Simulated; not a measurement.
# Ba2Zn2S2O2, a composed functional: a self-consistent calculation at fixed positions

Program: an electronic-structure code (development build), plane waves with its own PAW datasets. The cell is strained, with displaced atoms. It was generated, and needn't be a real material.

## Input

Lengths are in Å, energies in eV and positions fractional. Keys for the starting density, mixing and convergence are left out.

```yaml
crystal:
  lattice:
    - [3.845231, 0.023331, -0.029356]
    - [1.884768, -6.178118, -0.046517]
    - [0.045329, -0.030306, -5.930928]
  atoms:
    - { symbol: Ba, position: [0.372063, 0.186221, 0.77611] }
    - { symbol: Ba, position: [0.608856, 0.82499, 0.27507] }
    - { symbol: Zn, position: [0.116432, 0.766218, 0.659982] }
    - { symbol: Zn, position: [0.877301, 0.186258, 0.216986] }
    - { symbol: S, position: [0.726259, 0.599566, 0.756174] }
    - { symbol: S, position: [0.303536, 0.383231, 0.246199] }
    - { symbol: O, position: [0.041433, 0.955669, 0.0016] }
    - { symbol: O, position: [0.965218, 0.057536, 0.484413] }
kpoints:
  mp_grid: { grid: [4, 2, 2], shift: [0, 0, 0] }
magnetization:
  spin_polarized: false
scf:
  occupations: { method: fermi_dirac }
hamiltonian:
  pseudopotentials: { kind: paw }
  xc: { preset: r2scan0, exx: 0.235 }
basis:
  ecutwfc: 500
```

## Result

The hybrid ran on the mesh above. Its free energy and density were then corrected to a 5×3×3 mesh, by adding the change that an r2SCAN run showed between the two meshes.

- Free energy: -21534.2588 eV per cell, -2691.7823 eV per atom (its zero depends on the PAW datasets)
- Valence electrons: 68
- k-points at the start of the run: 12
- Spin: not polarised

Electrons near each atom are the smooth valence density's integral over a sphere (radii in Å: Ba 1.40, Zn 1.40, S 1.32, O 0.95). The spheres may overlap, only waves up to 11 Å⁻¹ are summed, and the values aren't ionic charges.

| Atom | Electrons |
|---|---|
| Ba 1 | 7.44 |
| Ba 2 | 7.45 |
| Zn 3 | 11.56 |
| Zn 4 | 12.38 |
| S 5 | 5.52 |
| S 6 | 5.50 |
| O 7 | 5.72 |
| O 8 | 5.81 |

Long-wave Fourier components of the smooth valence density, as the integral over the cell of the density times exp(-iG·r), in electrons:

| h k l | d, Å | Re | Im |
|---|---|---|---|
| 0 1 0 | 6.189 | 14.6 | -0.36 |
| 0 0 1 | 5.930 | -3.08 | -2.11 |
| 0 1 1 | 4.304 | -12.2 | -9.33 |
| 0 1 -1 | 4.260 | 12.6 | -1.20 |
| 1 0 0 | 3.684 | 14.8 | -0.19 |
| 1 1 0 | 3.659 | 13.8 | 1.93 |
| 1 0 1 | 3.146 | 7.95 | 0.98 |
| 1 1 1 | 3.139 | -7.51 | -5.78 |
| 1 0 -1 | 3.113 | -12.2 | 1.56 |
| 0 2 0 | 3.095 | -10.4 | -4.58 |
| 1 1 -1 | 3.090 | 3.96 | 0.60 |
| 0 0 2 | 2.965 | -13.6 | -8.10 |
| 1 -1 0 | 2.830 | 5.45 | 0.76 |
| 1 2 0 | 2.796 | 7.25 | -2.38 |

This state isn't known to be the ground state.
